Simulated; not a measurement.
# NaGdS2, r2SCAN: a self-consistent calculation at fixed positions

Program: an electronic-structure code (development build), plane waves with its own PAW datasets. The cell is a slab in vacuum. It was generated, and needn't be a real material.

## Input

Lengths are in Å, energies in eV and positions fractional. Keys for the starting density, mixing and convergence are left out.

```yaml
crystal:
  lattice:
    - [6.966007, 0.0, 0.0]
    - [-1.134593, 3.814653, 0.0]
    - [0.0, 0.0, 19.74079636]
  atoms:
    - { symbol: Na, position: [0.981245, 0.003531, 0.4305804] }
    - { symbol: Gd, position: [0.581596, 0.178552, 0.52154697] }
    - { symbol: S, position: [0.788925, 0.820724, 0.5694196] }
    - { symbol: S, position: [0.253958, 0.615076, 0.47239912] }
kpoints:
  mp_grid: { grid: [3, 5, 1], shift: [0.0, 0.5, 0.0] }
magnetization:
  spin_polarized: false
scf:
  occupations: { method: cold, width: 0.0113 }
hamiltonian:
  pseudopotentials: { kind: paw }
  xc: r2scan
efield:
  axis: 3
  dipole_correction: true
basis:
  ecutwfc: 500
```

## Result

- Free energy: -12642.2230 eV per cell, -3160.5557 eV per atom (its zero depends on the PAW datasets)
- Energy extrapolated to zero smearing: -12642.2228 eV per cell
- Valence electrons: 39
- k-points at the start of the run: 8
- Spin: not polarised

Electrons near each atom are the smooth valence density's integral over a sphere (radii in Å: Na 1.40, Gd 1.40, S 1.32). The spheres may overlap, only waves up to 11 Å⁻¹ are summed, and the values aren't ionic charges.

| Atom | Electrons |
|---|---|
| Na 1 | 8.20 |
| Gd 2 | 15.78 |
| S 3 | 5.32 |
| S 4 | 5.16 |

Long-wave Fourier components of the smooth valence density, as its integral over the cell times exp(-iG·r), in electrons:

| h k l | d, Å | Re | Im |
|---|---|---|---|
| 0 0 1 | 19.741 | -36.8 | 0.21 |
| 0 0 2 | 9.870 | 30.8 | -0.41 |
| 1 0 0 | 6.677 | -4.28 | 8.19 |
| 0 0 3 | 6.580 | -22.4 | 0.68 |
| 1 0 1 | 6.325 | 1.09 | -12.1 |
| 1 0 -1 | 6.325 | 8.73 | -3.10 |
| 1 0 2 | 5.530 | 0.20 | 14.2 |
| 1 0 -2 | 5.530 | -13.4 | -2.33 |
| 0 0 4 | 4.935 | 13.7 | -1.23 |
| 1 0 3 | 4.687 | 0.41 | -14.7 |
| 1 0 -3 | 4.687 | 17.3 | 7.03 |
| 1 0 4 | 3.969 | -2.25 | 13.7 |
| 1 0 -4 | 3.969 | -19.8 | -10.1 |
| 0 0 5 | 3.948 | -6.21 | 2.27 |

This state isn't known to be the ground state.
